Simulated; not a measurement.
# Ga2Rh2, PBE: a self-consistent calculation at fixed positions

Program: an electronic-structure code (development build), plane waves with its own PAW datasets. The cell is strained, with displaced atoms. It was generated, and needn't be a real material.

## Input

Lengths are in Å, energies in eV and positions fractional. Keys for the starting density, mixing and convergence are left out.

```yaml
crystal:
  lattice:
    - [5.796895, 0.015195, -0.005135]
    - [0.007597, 2.93464, -0.006694]
    - [-0.002567, -0.006694, 2.92814]
  atoms:
    - { symbol: Ga, position: [0.000303, 0.006335, 0.000365] }
    - { symbol: Ga, position: [0.510383, 0.98437, 0.005692] }
    - { symbol: Rh, position: [0.250166, 0.4926, 0.494581] }
    - { symbol: Rh, position: [0.746731, 0.499049, 0.540376] }
kpoints:
  mp_grid: { grid: [3, 6, 6], shift: [0.5, 0.0, 0.5] }
magnetization:
  spin_polarized: false
scf:
  occupations: { method: fermi_dirac }
  lower_state_search: "off"
hamiltonian:
  pseudopotentials: { kind: paw }
  xc: pbe
basis:
  ecutwfc: 420
```

## Result

- Free energy: -20373.9198 eV per cell, -5093.4800 eV per atom (its zero depends on the PAW datasets)
- Energy extrapolated to zero smearing: -20373.9004 eV per cell
- Valence electrons: 60
- k-points at the start of the run: 54
- Spin: not polarised

Electrons near each atom are the smooth valence density's integral over a sphere (radii in Å: Ga 1.40, Rh 1.40). The spheres may overlap, only waves up to 11 Å⁻¹ are summed, and the values aren't ionic charges.

| Atom | Electrons |
|---|---|
| Ga 1 | 12.71 |
| Ga 2 | 12.76 |
| Rh 3 | 16.77 |
| Rh 4 | 16.82 |

Long-wave Fourier components of the smooth valence density, as the integral over the cell of the density times exp(-iG·r), in electrons:

| h k l | d, Å | Re | Im |
|---|---|---|---|
| 1 0 0 | 5.797 | -0.30 | 0.72 |
| 0 1 0 | 2.935 | -3.21 | -0.03 |
| 0 0 1 | 2.928 | -2.80 | 1.97 |
| 2 0 0 | 2.898 | -3.12 | -1.62 |
| 1 1 0 | 2.624 | -0.19 | -0.65 |
| 1 0 -1 | 2.615 | 2.92 | 0.60 |
| 1 -1 0 | 2.613 | 0.70 | 1.67 |
| 1 0 1 | 2.612 | -2.48 | 1.06 |
| 0 1 -1 | 2.078 | 28.1 | 2.58 |
| 0 1 1 | 2.068 | 27.9 | -1.01 |
| 2 1 0 | 2.067 | 28.2 | 0.10 |
| 2 0 -1 | 2.062 | 27.8 | 1.09 |
| 2 0 1 | 2.058 | 27.8 | -2.46 |
| 2 -1 0 | 2.057 | 27.8 | -1.44 |

This state isn't known to be the ground state.
